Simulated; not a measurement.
# O2LiBi, a composed functional: a self-consistent calculation at fixed positions

Program: an electronic-structure code (development build), plane waves with its own PAW datasets. The cell is a known structure type with other elements put in, at an estimated volume. It was generated, and needn't be a real material.

## Input

Lengths are in Å, energies in eV and positions fractional. Keys for the starting density, mixing and convergence are left out.

```yaml
crystal:
  lattice:
    - [3.343274, 0.0, 0.0]
    - [-1.671637, 2.895361, 0.0]
    - [0.0, -1.930237, 5.543738]
  atoms:
    - { symbol: O, position: [0.2416, 0.4832, 0.7248] }
    - { symbol: O, position: [0.7584, 0.5168, 0.2752] }
    - { symbol: Li, position: [0.0, 0.0, 0.0] }
    - { symbol: Bi, position: [0.5, 0.0, 0.5] }
kpoints:
  mp_grid: { grid: [6, 7, 3], shift: [0.0, 0.5, 0.0] }
magnetization:
  spin_polarized: false
scf:
  occupations: { method: fermi_dirac }
  lower_state_search: "off"
hamiltonian:
  pseudopotentials: { kind: paw }
  xc:
    exchange: { pbe: { weight: 1.0, kappa: 0.846, mu: 0.2383 } }
    correlation: { pbe: { weight: 1.0, beta: 0.054 } }
basis:
  ecutwfc: 420
```

## Result

- Free energy: -13784.7340 eV per cell, -3446.1835 eV per atom (its zero depends on the PAW datasets)
- Energy extrapolated to zero smearing: -13784.7339 eV per cell
- Valence electrons: 30
- k-points at the start of the run: 64
- Spin: not polarised

Electrons near each atom are the smooth valence density's integral over a sphere (radii in Å: O 0.95, Li 1.40, Bi 1.40). The spheres may overlap, only waves up to 11 Å⁻¹ are summed, and the values aren't ionic charges.

| Atom | Electrons |
|---|---|
| O 1 | 5.66 |
| O 2 | 5.66 |
| Li 3 | 2.49 |
| Bi 4 | 12.90 |

Long-wave Fourier components of the smooth valence density, as the integral over the cell of the density times exp(-iG·r), in electrons:

| h k l | d, Å | Re | Im |
|---|---|---|---|
| 0 0 1 | 5.544 | -11.3 | 0.00 |
| 0 1 -1 | 2.853 | -5.24 | 0.00 |
| 1 0 0 | 2.853 | -5.24 | 0.00 |
| 1 -1 0 | 2.853 | -5.24 | 0.00 |
| 0 0 2 | 2.772 | 0.85 | 0.00 |
| 0 1 0 | 2.734 | 0.40 | 0.00 |
| 1 0 -1 | 2.734 | 0.39 | 0.00 |
| 1 -1 1 | 2.734 | 0.39 | 0.00 |
| 0 1 -2 | 2.376 | 14.9 | 0.00 |
| 1 0 1 | 2.376 | 14.9 | 0.00 |
| 1 -1 -1 | 2.376 | 14.9 | 0.00 |
| 0 1 1 | 2.184 | -1.89 | 0.00 |
| 1 0 -2 | 2.184 | -1.89 | 0.00 |
| 1 -1 2 | 2.184 | -1.89 | 0.00 |

This state isn't known to be the ground state.
